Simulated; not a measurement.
# Nb5Pd4P3, a composed functional: a self-consistent calculation at fixed positions

Program: an electronic-structure code (development build), plane waves with its own PAW datasets. The cell is a crystal's, with a point defect. It was generated, and needn't be a real material.

## Input

Lengths are in Å, energies in eV and positions fractional. Keys for the starting density, mixing and convergence are left out.

```yaml
crystal:
  lattice:
    - [-0.019924, 0.020685, 3.718587]
    - [5.373399, -5.255967, 1.801762]
    - [5.426175, 5.28882, -1.858216]
  atoms:
    - { symbol: Nb, position: [0.990223, 0.99703, 0.005928] }
    - { symbol: Nb, position: [0.378874, 0.949166, 0.687762] }
    - { symbol: Nb, position: [0.273723, 0.331878, 0.923009] }
    - { symbol: Nb, position: [0.644765, 0.056566, 0.320351] }
    - { symbol: Nb, position: [0.703318, 0.681392, 0.060345] }
    - { symbol: Pd, position: [0.132715, 0.287184, 0.514637] }
    - { symbol: Pd, position: [0.416214, 0.488112, 0.300314] }
    - { symbol: Pd, position: [0.864932, 0.723394, 0.464289] }
    - { symbol: Pd, position: [0.593831, 0.527415, 0.696447] }
    - { symbol: P, position: [0.221547, 0.823214, 0.304368] }
    - { symbol: P, position: [0.763111, 0.17952, 0.696891] }
    - { symbol: P, position: [0.957233, 0.297162, 0.185951] }
kpoints:
  mp_grid: { grid: [5, 3, 3], shift: [0.5, 0.0, 0.0] }
magnetization:
  spin_polarized: false
scf:
  occupations: { method: fermi_dirac }
  lower_state_search: "off"
hamiltonian:
  pseudopotentials: { kind: paw }
  xc:
    exchange: { pbe: { weight: 1.0, kappa: 1.205, mu: 0.2702 } }
    correlation: pbesol
total_charge: 2
basis:
  ecutwfc: 420
```

## Result

- Free energy: -53445.0332 eV per cell, -4453.7528 eV per atom (its zero depends on the PAW datasets)
- Energy extrapolated to zero smearing: -53444.8784 eV per cell
- Valence electrons: 150
- k-points at the start of the run: 23
- Spin: not polarised

Electrons near each atom are the smooth valence density's integral over a sphere (radii in Å: Nb 1.40, Pd 1.40, P 1.39). The spheres may overlap, only waves up to 11 Å⁻¹ are summed, and the values aren't ionic charges.

| Atom | Electrons |
|---|---|
| Nb 1 | 11.16 |
| Nb 2 | 11.04 |
| Nb 3 | 10.96 |
| Nb 4 | 11.15 |
| Nb 5 | 10.89 |
| Pd 6 | 17.40 |
| Pd 7 | 17.31 |
| Pd 8 | 17.41 |
| Pd 9 | 17.09 |
| P 10 | 5.04 |
| P 11 | 4.87 |
| P 12 | 4.73 |

Long-wave Fourier components of the smooth valence density, as its integral over the cell times exp(-iG·r), in electrons:

| h k l | d, Å | Re | Im |
|---|---|---|---|
| 0 0 1 | 7.575 | -21.6 | -5.23 |
| 0 1 0 | 7.528 | -14.4 | -1.95 |
| 0 1 1 | 5.399 | 14.1 | 0.06 |
| 0 1 -1 | 5.282 | 3.07 | -1.06 |
| 0 0 2 | 3.788 | 6.00 | 2.21 |
| 0 2 0 | 3.764 | 7.73 | 1.22 |
| 1 0 -1 | 3.527 | -3.59 | 3.79 |
| 1 0 0 | 3.520 | -7.82 | 2.53 |
| 1 1 0 | 3.504 | -8.22 | -2.30 |
| 1 1 -1 | 3.495 | -9.50 | 0.95 |
| 0 1 2 | 3.414 | 11.8 | 0.40 |
| 0 2 1 | 3.401 | 5.21 | 3.54 |
| 0 1 -2 | 3.354 | 3.72 | 1.58 |
| 0 2 -1 | 3.342 | 14.8 | -1.97 |

This state isn't known to be the ground state.
